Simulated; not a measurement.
# UO, HSE06: a self-consistent calculation at fixed positions

Program: an electronic-structure code (development build), plane waves with its own PAW datasets. The cell is a known structure type with other elements put in, at an estimated volume. It was generated, and needn't be a real material.

## Input

Lengths are in Å, energies in eV and positions fractional. Keys for the starting density, mixing and convergence are left out.

```yaml
crystal:
  lattice:
    - [0.0, 2.580769, 2.580769]
    - [2.580769, 0.0, 2.580769]
    - [2.580769, 2.580769, 0.0]
  atoms:
    - { symbol: U, position: [0.0, 0.0, 0.0], spin: 2.0 }
    - { symbol: O, position: [0.25, 0.25, 0.25] }
kpoints:
  mp_grid: { grid: [6, 6, 6], shift: [0, 0, 0] }
magnetization:
  spin_polarized: true
scf:
  occupations: { method: gaussian, width: 0.0127 }
hamiltonian:
  pseudopotentials: { kind: paw }
  xc: hse06
basis:
  ecutwfc: 420
```

## Result

- Free energy: -14658.9174 eV per cell, -7329.4587 eV per atom (its zero depends on the PAW datasets)
- Energy extrapolated to zero smearing: -14658.9174 eV per cell
- Valence electrons: 20
- k-points at the start of the run: 16
- Spin: collinear
- Total spin moment of the cell: about 3.9 μB

Electrons near each atom are the smooth valence density's integral over a sphere (radii in Å: U 1.40, O 0.95). The spheres may overlap, only waves up to 11 Å⁻¹ are summed, and the values aren't ionic charges. The spin moments are the program's own, from other spheres that don't overlap.

| Atom | Electrons | Spin moment, μB |
|---|---|---|
| U 1 | 11.12 | 2.10 |
| O 2 | 5.90 | 0.09 |

Long-wave Fourier components of the smooth valence density, as the integral over the cell of the density times exp(-iG·r), in electrons:

| h k l | d, Å | Re | Im |
|---|---|---|---|
| 0 0 1 | 2.980 | 5.47 | -4.44 |
| 0 1 0 | 2.980 | 5.46 | -4.45 |
| 1 0 0 | 2.980 | 5.47 | -4.44 |
| 1 1 1 | 2.980 | 5.46 | 4.45 |
| 0 1 1 | 2.581 | 0.12 | 0.00 |
| 1 0 1 | 2.581 | 0.10 | 0.01 |
| 1 1 0 | 2.581 | 0.12 | 0.00 |
| 0 1 -1 | 1.825 | 4.09 | 0.00 |
| 1 0 -1 | 1.825 | 4.24 | 0.00 |
| 1 1 2 | 1.825 | 4.09 | 0.00 |
| 1 2 1 | 1.825 | 4.20 | 0.00 |
| 1 -1 0 | 1.825 | 4.09 | 0.00 |
| 2 1 1 | 1.825 | 4.09 | 0.00 |
| 0 1 2 | 1.556 | 0.47 | 1.96 |

This state isn't known to be the ground state. An open f shell has many self-consistent states, and a run often ends in a higher one.
